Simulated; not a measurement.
# C3Li4H6Ge2, PBEsol: a self-consistent calculation at fixed positions

Program: an electronic-structure code (development build), plane waves with its own PAW datasets. The cell is a known structure type with other elements put in, at an estimated volume. It was generated, and needn't be a real material.

## Input

Lengths are in Å, energies in eV and positions fractional. Keys for the starting density, mixing and convergence are left out.

```yaml
crystal:
  lattice:
    - [2.628162, 4.289436, 0.0]
    - [2.628162, -4.289436, 0.0]
    - [0.120634, 0.0, -5.403257]
  atoms:
    - { symbol: C, position: [0.0, 0.0, 0.0] }
    - { symbol: Li, position: [0.542, 0.183, 0.8853] }
    - { symbol: Li, position: [0.817, 0.458, 0.1147] }
    - { symbol: Li, position: [0.458, 0.817, 0.1147] }
    - { symbol: Li, position: [0.183, 0.542, 0.8853] }
    - { symbol: C, position: [0.1898, 0.8102, 0.5] }
    - { symbol: C, position: [0.8102, 0.1898, 0.5] }
    - { symbol: H, position: [0.5499, 0.8609, 0.8007] }
    - { symbol: H, position: [0.1391, 0.4501, 0.1993] }
    - { symbol: H, position: [0.4501, 0.1391, 0.1993] }
    - { symbol: H, position: [0.8609, 0.5499, 0.8007] }
    - { symbol: H, position: [0.3009, 0.3009, 0.6303] }
    - { symbol: H, position: [0.6991, 0.6991, 0.3697] }
    - { symbol: Ge, position: [0.6122, 0.6122, 0.6787] }
    - { symbol: Ge, position: [0.3878, 0.3878, 0.3213] }
kpoints:
  mp_grid: { grid: [4, 4, 4], shift: [0.0, 0.0, 0.0] }
magnetization:
  spin_polarized: false
scf:
  occupations: { method: cold, width: 0.0405 }
  lower_state_search: "off"
hamiltonian:
  pseudopotentials: { kind: paw }
  xc: pbesol
basis:
  ecutwfc: 420
```

## Result

- Free energy: -10130.7065 eV per cell, -675.3804 eV per atom (its zero depends on the PAW datasets)
- Energy extrapolated to zero smearing: -10130.7066 eV per cell
- Valence electrons: 58
- k-points at the start of the run: 24
- Spin: not polarised

Electrons near each atom are the smooth valence density's integral over a sphere (radii in Å: C 1.06, Li 1.40, H 0.66, Ge 1.40). The spheres may overlap, only waves up to 11 Å⁻¹ are summed, and the values aren't ionic charges.

| Atom | Electrons |
|---|---|
| C 1 | 3.14 |
| Li 2 | 3.43 |
| Li 3 | 3.43 |
| Li 4 | 3.43 |
| Li 5 | 3.43 |
| C 6 | 3.10 |
| C 7 | 3.10 |
| H 8 | 0.71 |
| H 9 | 0.71 |
| H 10 | 0.71 |
| H 11 | 0.71 |
| H 12 | 0.65 |
| H 13 | 0.65 |
| Ge 14 | 13.65 |
| Ge 15 | 13.65 |

Long-wave Fourier components of the smooth valence density, as its integral over the cell times exp(-iG·r), in electrons:

| h k l | d, Å | Re | Im |
|---|---|---|---|
| 0 0 1 | 5.403 | -6.55 | 0.00 |
| 0 1 0 | 4.481 | -15.6 | 0.00 |
| 1 0 0 | 4.481 | -15.6 | 0.00 |
| 1 -1 0 | 4.289 | 16.0 | 0.00 |
| 0 1 1 | 3.482 | -4.84 | 0.00 |
| 1 0 1 | 3.482 | -4.84 | 0.00 |
| 0 1 -1 | 3.417 | 16.7 | 0.00 |
| 1 0 -1 | 3.417 | 16.7 | 0.00 |
| 1 -1 1 | 3.360 | -7.64 | 0.00 |
| 1 -1 -1 | 3.360 | -7.64 | 0.00 |
| 0 0 2 | 2.702 | -6.66 | 0.00 |
| 1 1 0 | 2.627 | 4.63 | 0.00 |
| 1 -2 0 | 2.512 | -10.0 | 0.00 |
| 2 -1 0 | 2.512 | -10.0 | 0.00 |

This state isn't known to be the ground state.
